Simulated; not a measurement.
# RbZn4Sn3, a composed functional: a self-consistent calculation at fixed positions

Program: an electronic-structure code (development build), plane waves with its own PAW datasets. The cell is a known structure type with other elements put in, at an estimated volume. It was generated, and needn't be a real material.

## Input

Lengths are in Å, energies in eV and positions fractional. Keys for the starting density, mixing and convergence are left out.

```yaml
crystal:
  lattice:
    - [4.301701, 0.0, 0.0]
    - [-2.150851, 3.725385, 0.0]
    - [-2.150851, 1.241795, 11.837877]
  atoms:
    - { symbol: Rb, position: [0.5, 0.5, 0.5] }
    - { symbol: Zn, position: [0.08647, 0.91353, 0.25941] }
    - { symbol: Zn, position: [0.91353, 0.08647, 0.74059] }
    - { symbol: Zn, position: [0.30242, 0.69758, 0.90726] }
    - { symbol: Zn, position: [0.69758, 0.30242, 0.09274] }
    - { symbol: Sn, position: [0.231, 0.769, 0.693] }
    - { symbol: Sn, position: [0.769, 0.231, 0.307] }
    - { symbol: Sn, position: [0.0, 0.0, 0.0] }
kpoints:
  mp_grid: { grid: [5, 5, 2], shift: [0.0, 0.0, 0.5] }
magnetization:
  spin_polarized: false
scf:
  occupations: { method: methfessel_paxton, width: 0.0623 }
  lower_state_search: "off"
hamiltonian:
  pseudopotentials: { kind: paw }
  xc: { exchange: rpbe, correlation: pbe }
basis:
  ecutwfc: 420
```

## Result

- Free energy: -34668.4599 eV per cell, -4333.5575 eV per atom (its zero depends on the PAW datasets)
- Energy extrapolated to zero smearing: -34668.4601 eV per cell
- Valence electrons: 99
- k-points at the start of the run: 15
- Spin: not polarised

Electrons near each atom are the smooth valence density's integral over a sphere (radii in Å: Rb 1.40, Zn 1.40, Sn 1.40). The spheres may overlap, only waves up to 11 Å⁻¹ are summed, and the values aren't ionic charges.

| Atom | Electrons |
|---|---|
| Rb 1 | 7.61 |
| Zn 2 | 11.36 |
| Zn 3 | 11.36 |
| Zn 4 | 11.28 |
| Zn 5 | 11.28 |
| Sn 6 | 12.52 |
| Sn 7 | 12.52 |
| Sn 8 | 12.38 |

Long-wave Fourier components of the smooth valence density, as its integral over the cell times exp(-iG·r), in electrons:

| h k l | d, Å | Re | Im |
|---|---|---|---|
| 0 0 1 | 11.838 | 13.7 | 0.00 |
| 0 0 2 | 5.919 | -12.0 | 0.00 |
| 0 0 3 | 3.946 | 22.1 | 0.00 |
| 1 -1 -1 | 3.705 | 16.5 | 0.00 |
| 0 1 0 | 3.705 | 16.5 | 0.00 |
| 1 0 0 | 3.705 | 16.5 | 0.00 |
| 0 1 1 | 3.646 | -9.86 | 0.00 |
| 1 0 -1 | 3.646 | -9.86 | 0.00 |
| 1 -1 0 | 3.646 | -9.87 | 0.00 |
| 0 1 -1 | 3.435 | 24.4 | 0.00 |
| 1 0 1 | 3.435 | 24.4 | 0.00 |
| 1 -1 -2 | 3.435 | 24.4 | 0.00 |
| 1 0 -2 | 3.299 | -19.7 | 0.00 |
| 1 -1 1 | 3.299 | -19.7 | 0.00 |

This state isn't known to be the ground state.
